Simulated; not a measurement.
# Li12La4Bi8, a composed functional: a self-consistent calculation at fixed positions

Program: an electronic-structure code (development build), plane waves with its own PAW datasets. The cell is disordered. It was generated, and needn't be a real material.

## Input

Lengths are in Å, energies in eV and positions fractional. Keys for the starting density, mixing and convergence are left out.

```yaml
crystal:
  lattice:
    - [7.370112, -1.459835, -1.179185]
    - [0.897416, 9.693337, -1.406806]
    - [-0.348014, -2.505667, 8.601859]
  atoms:
    - { symbol: Li, position: [0.612503, 0.249138, 0.903048] }
    - { symbol: Li, position: [0.760366, 0.105885, 0.071799] }
    - { symbol: Li, position: [0.629031, 0.443114, 0.218785] }
    - { symbol: Li, position: [0.206262, 0.225893, 0.353183] }
    - { symbol: Li, position: [0.531617, 0.184716, 0.282189] }
    - { symbol: Li, position: [0.938031, 0.368751, 0.309414] }
    - { symbol: Li, position: [0.473073, 0.947285, 0.351538] }
    - { symbol: Li, position: [0.562067, 0.534466, 0.979552] }
    - { symbol: Li, position: [0.970092, 0.576255, 0.053047] }
    - { symbol: Li, position: [0.159939, 0.928774, 0.166506] }
    - { symbol: Li, position: [0.262613, 0.692434, 0.293676] }
    - { symbol: Li, position: [0.612149, 0.835388, 0.07336] }
    - { symbol: La, position: [0.256445, 0.116786, 0.636663] }
    - { symbol: La, position: [0.864707, 0.342318, 0.636114] }
    - { symbol: La, position: [0.218406, 0.338489, 0.071239] }
    - { symbol: La, position: [0.235111, 0.656146, 0.846859] }
    - { symbol: Bi, position: [0.555572, 0.885308, 0.627846] }
    - { symbol: Bi, position: [0.894385, 0.844979, 0.887361] }
    - { symbol: Bi, position: [0.390304, 0.008431, 0.929483] }
    - { symbol: Bi, position: [0.73866, 0.620519, 0.556045] }
    - { symbol: Bi, position: [0.086915, 0.774618, 0.567101] }
    - { symbol: Bi, position: [0.351392, 0.529845, 0.477984] }
    - { symbol: Bi, position: [0.886883, 0.961956, 0.3546] }
    - { symbol: Bi, position: [0.891986, 0.091678, 0.788069] }
kpoints:
  mp_grid: { grid: [3, 2, 3], shift: [0.5, 0.0, 0.5] }
magnetization:
  spin_polarized: false
scf:
  occupations: { method: gaussian, width: 0.042 }
  lower_state_search: "off"
hamiltonian:
  pseudopotentials: { kind: paw }
  xc: { exchange: slater, correlation: lyp }
basis:
  ecutwfc: 420
```

## Result

- Free energy: -122187.0451 eV per cell, -5091.1269 eV per atom (its zero depends on the PAW datasets)
- Energy extrapolated to zero smearing: -122187.0374 eV per cell
- Valence electrons: 200
- k-points at the start of the run: 10
- Spin: not polarised

Electrons near each atom are the smooth valence density's integral over a sphere (radii in Å: Li 1.40, La 1.40, Bi 1.40). The spheres may overlap, only waves up to 11 Å⁻¹ are summed, and the values aren't ionic charges.

| Atom | Electrons |
|---|---|
| Li 1 | 2.74 |
| Li 2 | 2.77 |
| Li 3 | 2.65 |
| Li 4 | 2.68 |
| Li 5 | 2.60 |
| Li 6 | 2.60 |
| Li 7 | 2.67 |
| Li 8 | 2.54 |
| Li 9 | 2.54 |
| Li 10 | 2.72 |
| Li 11 | 2.70 |
| Li 12 | 2.69 |
| La 13 | 8.25 |
| La 14 | 8.17 |
| La 15 | 8.22 |
| La 16 | 8.24 |
| Bi 17 | 12.98 |
| Bi 18 | 13.00 |
| Bi 19 | 13.00 |
| Bi 20 | 13.05 |
| Bi 21 | 12.96 |
| Bi 22 | 12.99 |
| Bi 23 | 12.87 |
| Bi 24 | 13.05 |

Long-wave Fourier components of the smooth valence density, as its integral over the cell times exp(-iG·r), in electrons:

| h k l | d, Å | Re | Im |
|---|---|---|---|
| 0 1 0 | 8.845 | 26.6 | 22.7 |
| 0 0 1 | 8.016 | -20.1 | 34.2 |
| 0 1 -1 | 7.865 | 27.5 | -32.4 |
| 1 0 0 | 7.454 | 12.6 | -0.08 |
| 1 -1 0 | 6.169 | 10.7 | 8.63 |
| 1 0 -1 | 6.036 | 4.94 | -11.8 |
| 1 1 -1 | 5.542 | -17.8 | 9.50 |
| 1 1 0 | 5.324 | 3.20 | 12.7 |
| 1 -1 1 | 5.288 | -4.85 | -12.8 |
| 1 0 1 | 5.021 | -7.68 | 0.01 |
| 0 1 1 | 4.968 | 3.43 | -1.55 |
| 0 2 -1 | 4.860 | -12.7 | 14.2 |
| 1 -1 -1 | 4.569 | -8.46 | 5.80 |
| 0 1 -2 | 4.442 | -18.3 | 0.51 |

This state isn't known to be the ground state.
